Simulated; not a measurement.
# V4F12K4, a composed functional: a self-consistent calculation at fixed positions

Program: an electronic-structure code (development build), plane waves with its own PAW datasets. The cell is strained, with displaced atoms. It was generated, and needn't be a real material.

## Input

Lengths are in Å, energies in eV and positions fractional. Keys for the starting density, mixing and convergence are left out.

```yaml
crystal:
  lattice:
    - [8.432235, 4.189361, -0.011628]
    - [-0.027105, 8.432933, 0.019766]
    - [-0.010756, 0.009883, 4.299359]
  atoms:
    - { symbol: V, position: [0.246918, 0.136925, 0.516915], spin: 2.0 }
    - { symbol: V, position: [0.252696, 0.630671, 0.503452], spin: -2.0 }
    - { symbol: V, position: [0.74783, 0.378434, 0.508801], spin: 2.0 }
    - { symbol: V, position: [0.752697, 0.871028, 0.50235], spin: -2.0 }
    - { symbol: F, position: [0.24411, 0.128205, 0.009575] }
    - { symbol: F, position: [0.246936, 0.630813, 0.018413] }
    - { symbol: F, position: [0.746179, 0.377322, 0.984741] }
    - { symbol: F, position: [0.744017, 0.880794, 0.995151] }
    - { symbol: F, position: [0.997333, 0.252203, 0.505177] }
    - { symbol: F, position: [0.998867, 0.749248, 0.504474] }
    - { symbol: F, position: [0.499879, 0.993404, 0.509504] }
    - { symbol: F, position: [0.498949, 0.503266, 0.514461] }
    - { symbol: F, position: [0.24344, 0.382901, 0.511488] }
    - { symbol: F, position: [0.247332, 0.877046, 0.508227] }
    - { symbol: F, position: [0.749572, 0.124899, 0.508139] }
    - { symbol: F, position: [0.756322, 0.614299, 0.498538] }
    - { symbol: K, position: [0.001225, 0.005178, 0.003492] }
    - { symbol: K, position: [0.005362, 0.500638, 0.005013] }
    - { symbol: K, position: [0.50576, 0.24463, 0.002786] }
    - { symbol: K, position: [0.501209, 0.747223, 0.999775] }
kpoints:
  mp_grid: { grid: [2, 3, 4], shift: [0.5, 0.0, 0.0] }
magnetization:
  spin_polarized: true
scf:
  occupations: { method: fermi_dirac }
hamiltonian:
  pseudopotentials: { kind: paw }
  xc: { exchange: pbe, correlation: lyp }
basis:
  ecutwfc: 420
```

## Result

- Free energy: -27542.8757 eV per cell, -1377.1438 eV per atom (its zero depends on the PAW datasets)
- Energy extrapolated to zero smearing: -27542.8718 eV per cell
- Valence electrons: 172
- k-points at the start of the run: 12
- Spin: collinear
- Total spin moment of the cell: about 0.0 μB

Electrons near each atom are the smooth valence density's integral over a sphere (radii in Å: V 1.40, F 0.96, K 1.40). The spheres may overlap, only waves up to 11 Å⁻¹ are summed, and the values aren't ionic charges. The spin moments are the program's own, from other spheres that don't overlap.

| Atom | Electrons | Spin moment, μB |
|---|---|---|
| V 1 | 12.07 | 2.21 |
| V 2 | 12.13 | -2.20 |
| V 3 | 12.19 | 2.17 |
| V 4 | 12.06 | -2.23 |
| F 5 | 6.70 | 0.04 |
| F 6 | 6.70 | -0.03 |
| F 7 | 6.71 | 0.04 |
| F 8 | 6.70 | -0.03 |
| F 9 | 6.71 | 0.04 |
| F 10 | 6.71 | -0.04 |
| F 11 | 6.70 | 0.00 |
| F 12 | 6.72 | 0.00 |
| F 13 | 6.71 | 0.01 |
| F 14 | 6.71 | -0.01 |
| F 15 | 6.70 | 0.00 |
| F 16 | 6.72 | 0.01 |
| K 17 | 7.79 | 0.00 |
| K 18 | 7.80 | 0.00 |
| K 19 | 7.79 | 0.00 |
| K 20 | 7.80 | 0.00 |

Long-wave Fourier components of the smooth valence density, as its integral over the cell times exp(-iG·r), in electrons:

| h k l | d, Å | Re | Im |
|---|---|---|---|
| 1 0 0 | 8.446 | 0.69 | 0.14 |
| 0 1 0 | 7.564 | -1.03 | 0.11 |
| 1 1 0 | 7.526 | 0.28 | -0.70 |
| 1 -1 0 | 4.697 | -0.41 | 0.79 |
| 2 1 0 | 4.669 | -0.97 | 0.07 |
| 0 0 1 | 4.299 | -39.7 | 3.62 |
| 2 0 0 | 4.223 | -39.5 | -2.43 |
| 1 2 0 | 4.216 | -39.5 | 2.26 |
| 1 0 -1 | 3.839 | 0.10 | 0.66 |
| 1 0 1 | 3.824 | -1.51 | -0.92 |
| 0 2 0 | 3.782 | -0.66 | -0.55 |
| 2 2 0 | 3.763 | 1.72 | -0.99 |
| 0 1 1 | 3.748 | 3.07 | -0.36 |
| 1 1 1 | 3.736 | 1.34 | 0.43 |

This state isn't known to be the ground state.
